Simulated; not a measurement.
# La2In2Se4O2, a composed functional: a self-consistent calculation at fixed positions

Program: an electronic-structure code (development build), plane waves with its own PAW datasets. The cell is a known structure type with other elements put in, then strained and with its atoms displaced. It was generated, and needn't be a real material.

## Input

Lengths are in Å, energies in eV and positions fractional. Keys for the starting density, mixing and convergence are left out.

```yaml
crystal:
  lattice:
    - [4.220778, 0.117153, -0.140683]
    - [0.116655, 4.256875, 0.00866]
    - [-0.437144, 0.027023, 13.153492]
  atoms:
    - { symbol: La, position: [0.227055, 0.24862, 0.099347] }
    - { symbol: La, position: [0.729304, 0.768017, 0.907888] }
    - { symbol: In, position: [0.24728, 0.24887, 0.606025] }
    - { symbol: In, position: [0.764646, 0.722221, 0.38744] }
    - { symbol: Se, position: [0.219629, 0.234167, 0.39566] }
    - { symbol: Se, position: [0.758502, 0.733046, 0.59868] }
    - { symbol: Se, position: [0.253273, 0.218466, 0.790853] }
    - { symbol: Se, position: [0.730849, 0.733819, 0.210601] }
    - { symbol: O, position: [0.711415, 0.292288, 0.004595] }
    - { symbol: O, position: [0.277499, 0.752089, 0.006208] }
kpoints:
  mp_grid: { grid: [4, 4, 2], shift: [0.5, 0.5, 0.5] }
magnetization:
  spin_polarized: false
scf:
  occupations: { method: gaussian, width: 0.0616 }
  lower_state_search: "off"
hamiltonian:
  pseudopotentials: { kind: paw }
  xc: { exchange: { rpbe: 0.76, rpw86: 0.24 }, correlation: lda }
basis:
  ecutwfc: 420
```

## Result

- Free energy: -47263.4401 eV per cell, -4726.3440 eV per atom (its zero depends on the PAW datasets)
- Energy extrapolated to zero smearing: -47263.4401 eV per cell
- Valence electrons: 124
- k-points at the start of the run: 16
- Spin: not polarised

Electrons near each atom are the smooth valence density's integral over a sphere (radii in Å: La 1.40, In 1.40, Se 1.40, O 0.95). The spheres may overlap, only waves up to 11 Å⁻¹ are summed, and the values aren't ionic charges.

| Atom | Electrons |
|---|---|
| La 1 | 8.17 |
| La 2 | 8.17 |
| In 3 | 11.38 |
| In 4 | 11.48 |
| Se 5 | 15.05 |
| Se 6 | 15.02 |
| Se 7 | 15.18 |
| Se 8 | 15.25 |
| O 9 | 5.70 |
| O 10 | 5.70 |

Long-wave Fourier components of the smooth valence density, as its integral over the cell times exp(-iG·r), in electrons:

| h k l | d, Å | Re | Im |
|---|---|---|---|
| 0 0 1 | 13.131 | -7.78 | -1.67 |
| 0 0 2 | 6.566 | 4.86 | -0.34 |
| 0 0 3 | 4.377 | 7.48 | 0.36 |
| 0 1 0 | 4.252 | -1.00 | 0.18 |
| 1 0 0 | 4.209 | 0.21 | 0.02 |
| 1 0 -1 | 4.088 | -20.7 | 0.94 |
| 0 1 1 | 4.053 | 15.3 | 3.96 |
| 0 1 -1 | 4.037 | -13.5 | -3.30 |
| 1 0 1 | 3.933 | 8.82 | -1.35 |
| 1 0 -2 | 3.656 | -7.57 | -1.09 |
| 0 1 2 | 3.580 | 5.97 | 3.63 |
| 0 1 -2 | 3.558 | -10.7 | -2.75 |
| 1 0 2 | 3.441 | 8.63 | 2.13 |
| 0 0 4 | 3.283 | -18.7 | -3.50 |

This state isn't known to be the ground state.
